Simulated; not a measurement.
# Mn2As2Zn, BLYP with spin-orbit coupling: a self-consistent calculation at fixed positions

Program: an electronic-structure code (development build), plane waves with its own PAW datasets. The cell is strained, with displaced atoms. It was generated, and needn't be a real material.

## Input

Lengths are in Å, energies in eV and positions fractional. Keys for the starting density, mixing and convergence are left out.

```yaml
crystal:
  lattice:
    - [4.047494, -0.000329, 0.063548]
    - [-2.024032, 3.535143, -0.01991]
    - [0.101887, 0.021964, 6.562473]
  atoms:
    - { symbol: Mn, position: [0.354057, 0.674332, 0.358411], spin: 4.5, spin_axis: [0.01552, 0.00335, 0.99987] }
    - { symbol: Mn, position: [0.707264, 0.355144, 0.639798], spin: -4.5, spin_axis: [0.01552, 0.00335, 0.99987] }
    - { symbol: As, position: [0.325936, 0.674715, 0.759056] }
    - { symbol: As, position: [0.679949, 0.359115, 0.220202] }
    - { symbol: Zn, position: [0.991447, 0.010467, 0.009621] }
kpoints:
  mp_grid: { grid: [5, 5, 3], shift: [0.0, 0.5, 0.0] }
magnetization:
  noncollinear: true
  spin_orbit: true
scf:
  occupations: { method: fermi_dirac, width: 0.0272 }
hamiltonian:
  pseudopotentials: { kind: paw_fr }
  xc: blyp
basis:
  ecutwfc: 420
```

## Result

- Free energy: -20874.4486 eV per cell, -4174.8897 eV per atom (its zero depends on the PAW datasets)
- Energy extrapolated to zero smearing: -20874.4450 eV per cell
- Valence electrons: 72
- k-points at the start of the run: 75
- Spin: spinor wavefunctions
- Total spin moment of the cell: about (0.0, 0.0, 0.0) μB

Electrons near each atom are the smooth valence density's integral over a sphere (radii in Å: Mn 1.40, As 1.40, Zn 1.40). The spheres may overlap, only waves up to 11 Å⁻¹ are summed, and the values aren't ionic charges. The spin moments are the program's own, under a smooth weight round each atom that overlaps its neighbours', so an atom can show some of a neighbour's spin and they needn't add up to the total.

| Atom | Electrons | Spin moment (x, y, z), μB |
|---|---|---|
| Mn 1 | 14.26 | 0.07, 0.01, 3.38 |
| Mn 2 | 14.29 | -0.07, -0.01, -3.36 |
| As 3 | 14.27 | 0.00, 0.00, -0.05 |
| As 4 | 14.26 | 0.00, 0.00, 0.05 |
| Zn 5 | 11.03 | 0.00, 0.00, 0.01 |

Long-wave Fourier components of the smooth valence density, as its integral over the cell times exp(-iG·r), in electrons:

| h k l | d, Å | Re | Im |
|---|---|---|---|
| 0 0 1 | 6.560 | -3.15 | -0.53 |
| 0 1 0 | 3.535 | -15.2 | 1.84 |
| 1 -1 0 | 3.512 | -13.8 | 1.26 |
| 1 0 0 | 3.511 | -10.6 | 2.59 |
| 0 0 2 | 3.280 | -16.0 | -3.82 |
| 1 0 1 | 3.136 | 17.4 | 2.41 |
| 1 -1 1 | 3.127 | 10.7 | -4.40 |
| 0 1 1 | 3.121 | 11.0 | -2.16 |
| 0 1 -1 | 3.103 | 17.6 | -2.10 |
| 1 -1 -1 | 3.066 | 17.6 | 2.66 |
| 1 0 -1 | 3.057 | 9.23 | -1.44 |
| 1 0 2 | 2.434 | 35.5 | -2.42 |
| 1 -1 2 | 2.426 | -1.00 | 2.24 |
| 0 1 2 | 2.413 | 0.07 | -0.19 |

This state isn't known to be the ground state.
